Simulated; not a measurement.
# Zn2La2Se2O2, a composed functional: a self-consistent calculation at fixed positions

Program: an electronic-structure code (development build), plane waves with its own PAW datasets. The cell is a known structure type with other elements put in, at an estimated volume. It was generated, and needn't be a real material.

## Input

Lengths are in Å, energies in eV and positions fractional. Keys for the starting density, mixing and convergence are left out.

```yaml
crystal:
  lattice:
    - [4.075958, 0.0, 0.0]
    - [0.0, 4.075958, 0.0]
    - [0.0, 0.0, 8.816617]
  atoms:
    - { symbol: Zn, position: [0.25, 0.75, 0.5] }
    - { symbol: Zn, position: [0.75, 0.25, 0.5] }
    - { symbol: La, position: [0.25, 0.25, 0.1398] }
    - { symbol: La, position: [0.75, 0.75, 0.8602] }
    - { symbol: Se, position: [0.25, 0.25, 0.6698] }
    - { symbol: Se, position: [0.75, 0.75, 0.3302] }
    - { symbol: O, position: [0.25, 0.75, 0.0] }
    - { symbol: O, position: [0.75, 0.25, 0.0] }
kpoints:
  mp_grid: { grid: [5, 5, 2], shift: [0.0, 0.0, 0.0] }
magnetization:
  spin_polarized: false
scf:
  occupations: { method: fermi_dirac }
  lower_state_search: "off"
hamiltonian:
  pseudopotentials: { kind: paw }
  xc: { exchange: r2scan, correlation: pbe }
basis:
  ecutwfc: 500
```

## Result

- Free energy: -31280.8804 eV per cell, -3910.1100 eV per atom (its zero depends on the PAW datasets)
- Energy extrapolated to zero smearing: -31280.8070 eV per cell
- Valence electrons: 90
- k-points at the start of the run: 12
- Spin: not polarised

Electrons near each atom are the smooth valence density's integral over a sphere (radii in Å: Zn 1.40, La 1.40, Se 1.40, O 0.95). The spheres may overlap, only waves up to 11 Å⁻¹ are summed, and the values aren't ionic charges.

| Atom | Electrons |
|---|---|
| Zn 1 | 11.36 |
| Zn 2 | 11.36 |
| La 3 | 8.28 |
| La 4 | 8.28 |
| Se 5 | 15.25 |
| Se 6 | 15.25 |
| O 7 | 5.77 |
| O 8 | 5.77 |

Long-wave Fourier components of the smooth valence density, as its integral over the cell times exp(-iG·r), in electrons:

| h k l | d, Å | Re | Im |
|---|---|---|---|
| 0 0 1 | 8.817 | -13.5 | 0.00 |
| 0 0 2 | 4.408 | 14.2 | 0.00 |
| 0 1 1 | 3.700 | 13.1 | 0.00 |
| 0 1 -1 | 3.700 | -13.1 | 0.00 |
| 1 0 1 | 3.700 | 13.1 | 0.00 |
| 1 0 -1 | 3.700 | -13.1 | 0.00 |
| 0 1 2 | 2.993 | -26.3 | 0.00 |
| 0 1 -2 | 2.993 | 26.3 | 0.00 |
| 1 0 2 | 2.993 | -26.3 | 0.00 |
| 1 0 -2 | 2.993 | 26.3 | 0.00 |
| 0 0 3 | 2.939 | 7.16 | 0.00 |
| 1 1 0 | 2.882 | -3.24 | 0.00 |
| 1 -1 0 | 2.882 | 3.24 | 0.00 |
| 1 1 1 | 2.740 | -1.86 | 0.00 |

This state isn't known to be the ground state.
